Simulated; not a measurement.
# Zr8Ge4, PBE: a self-consistent calculation at fixed positions

Program: an electronic-structure code (development build), plane waves with its own PAW datasets. The cell is a known structure type with other elements put in, then strained and with its atoms displaced. It was generated, and needn't be a real material.

## Input

Lengths are in Å, energies in eV and positions fractional. Keys for the starting density, mixing and convergence are left out.

```yaml
crystal:
  lattice:
    - [6.613456, 0.029069, 0.051988]
    - [0.018755, 4.196946, -0.092667]
    - [0.062208, -0.171863, 7.989941]
  atoms:
    - { symbol: Zr, position: [0.027849, 0.239207, 0.693652] }
    - { symbol: Zr, position: [0.502434, 0.758031, 0.182514] }
    - { symbol: Zr, position: [0.502904, 0.249078, 0.825927] }
    - { symbol: Zr, position: [0.951028, 0.752636, 0.315365] }
    - { symbol: Ge, position: [0.241393, 0.226229, 0.407282] }
    - { symbol: Ge, position: [0.25651, 0.687425, 0.8934] }
    - { symbol: Ge, position: [0.749796, 0.21916, 0.092863] }
    - { symbol: Ge, position: [0.759009, 0.729348, 0.601927] }
    - { symbol: Zr, position: [0.177602, 0.2687, 0.076911] }
    - { symbol: Zr, position: [0.336231, 0.740738, 0.592005] }
    - { symbol: Zr, position: [0.665698, 0.248556, 0.446027] }
    - { symbol: Zr, position: [0.846225, 0.750914, 0.926261] }
kpoints:
  mp_grid: { grid: [3, 4, 3], shift: [0.5, 0.0, 0.0] }
magnetization:
  spin_polarized: false
scf:
  occupations: { method: fermi_dirac }
  lower_state_search: "off"
hamiltonian:
  pseudopotentials: { kind: paw }
  xc: pbe
basis:
  ecutwfc: 420
```

## Result

- Free energy: -50653.6572 eV per cell, -4221.1381 eV per atom (its zero depends on the PAW datasets)
- Energy extrapolated to zero smearing: -50653.4944 eV per cell
- Valence electrons: 152
- k-points at the start of the run: 19
- Spin: not polarised

Electrons near each atom are the smooth valence density's integral over a sphere (radii in Å: Zr 1.40, Ge 1.40). The spheres may overlap, only waves up to 11 Å⁻¹ are summed, and the values aren't ionic charges.

| Atom | Electrons |
|---|---|
| Zr 1 | 10.20 |
| Zr 2 | 10.13 |
| Zr 3 | 10.28 |
| Zr 4 | 10.15 |
| Ge 5 | 13.35 |
| Ge 6 | 13.71 |
| Ge 7 | 13.52 |
| Ge 8 | 13.54 |
| Zr 9 | 10.35 |
| Zr 10 | 10.40 |
| Zr 11 | 10.38 |
| Zr 12 | 10.42 |

Long-wave Fourier components of the smooth valence density, as its integral over the cell times exp(-iG·r), in electrons:

| h k l | d, Å | Re | Im |
|---|---|---|---|
| 0 0 1 | 7.983 | 1.10 | 3.64 |
| 1 0 0 | 6.613 | 0.11 | 0.96 |
| 1 0 1 | 5.133 | 4.61 | -1.02 |
| 1 0 -1 | 5.053 | -3.61 | -0.66 |
| 0 1 0 | 4.194 | -2.15 | -0.58 |
| 0 0 2 | 3.992 | 12.3 | -1.15 |
| 0 1 -1 | 3.781 | 8.36 | 4.78 |
| 0 1 1 | 3.648 | -12.9 | -5.79 |
| 1 1 0 | 3.557 | -3.99 | 4.71 |
| 1 -1 0 | 3.527 | 4.37 | 4.02 |
| 1 0 2 | 3.442 | 17.4 | 3.29 |
| 1 0 -2 | 3.393 | -19.2 | 0.94 |
| 2 0 0 | 3.306 | -28.8 | 3.02 |
| 1 1 -1 | 3.284 | 14.4 | 4.52 |

This state isn't known to be the ground state.
